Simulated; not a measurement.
# PdAu2Cl6, r2SCAN: a self-consistent calculation at fixed positions

Program: an electronic-structure code (development build), plane waves with its own PAW datasets. The cell is a known structure type with other elements put in, at an estimated volume. It was generated, and needn't be a real material.

## Input

Lengths are in Å, energies in eV and positions fractional. Keys for the starting density, mixing and convergence are left out.

```yaml
crystal:
  lattice:
    - [0.0, 4.691282, 4.691282]
    - [4.691282, 0.0, 4.691282]
    - [4.691282, 4.691282, 0.0]
  atoms:
    - { symbol: Pd, position: [0.0, 0.0, 0.0] }
    - { symbol: Au, position: [0.25, 0.25, 0.25] }
    - { symbol: Au, position: [0.75, 0.75, 0.75] }
    - { symbol: Cl, position: [0.76, 0.24, 0.24] }
    - { symbol: Cl, position: [0.24, 0.76, 0.24] }
    - { symbol: Cl, position: [0.24, 0.76, 0.76] }
    - { symbol: Cl, position: [0.76, 0.24, 0.76] }
    - { symbol: Cl, position: [0.24, 0.24, 0.76] }
    - { symbol: Cl, position: [0.76, 0.76, 0.24] }
kpoints:
  mp_grid: { grid: [4, 4, 4], shift: [0.0, 0.0, 0.0] }
magnetization:
  spin_polarized: false
scf:
  occupations: { method: fermi_dirac, width: 0.0664 }
  lower_state_search: "off"
hamiltonian:
  pseudopotentials: { kind: paw }
  xc: r2scan
basis:
  ecutwfc: 500
```

## Result

- Free energy: -39814.4062 eV per cell, -4423.8229 eV per atom (its zero depends on the PAW datasets)
- Energy extrapolated to zero smearing: -39814.4059 eV per cell
- Valence electrons: 98
- k-points at the start of the run: 8
- Spin: not polarised

Electrons near each atom are the smooth valence density's integral over a sphere (radii in Å: Pd 1.40, Au 1.40, Cl 1.28). The spheres may overlap, only waves up to 11 Å⁻¹ are summed, and the values aren't ionic charges.

| Atom | Electrons |
|---|---|
| Pd 1 | 17.83 |
| Au 2 | 17.42 |
| Au 3 | 17.42 |
| Cl 4 | 6.21 |
| Cl 5 | 6.21 |
| Cl 6 | 6.21 |
| Cl 7 | 6.21 |
| Cl 8 | 6.21 |
| Cl 9 | 6.21 |

Long-wave Fourier components of the smooth valence density, as its integral over the cell times exp(-iG·r), in electrons:

| h k l | d, Å | Re | Im |
|---|---|---|---|
| 0 0 1 | 5.417 | 17.5 | 0.00 |
| 0 1 0 | 5.417 | 17.5 | 0.00 |
| 1 0 0 | 5.417 | 17.5 | 0.00 |
| 1 1 1 | 5.417 | 17.5 | 0.00 |
| 0 1 1 | 4.691 | -5.53 | 0.00 |
| 1 0 1 | 4.691 | -5.53 | 0.00 |
| 1 1 0 | 4.691 | -5.53 | 0.00 |
| 1 2 1 | 3.317 | 29.8 | 0.00 |
| 2 1 1 | 3.317 | 29.8 | 0.00 |
| 0 1 -1 | 3.317 | 29.8 | 0.00 |
| 1 0 -1 | 3.317 | 29.8 | 0.00 |
| 1 1 2 | 3.317 | 29.8 | 0.00 |
| 1 -1 0 | 3.317 | 29.8 | 0.00 |
| 1 1 -1 | 2.829 | 10.6 | 0.00 |

This state isn't known to be the ground state.
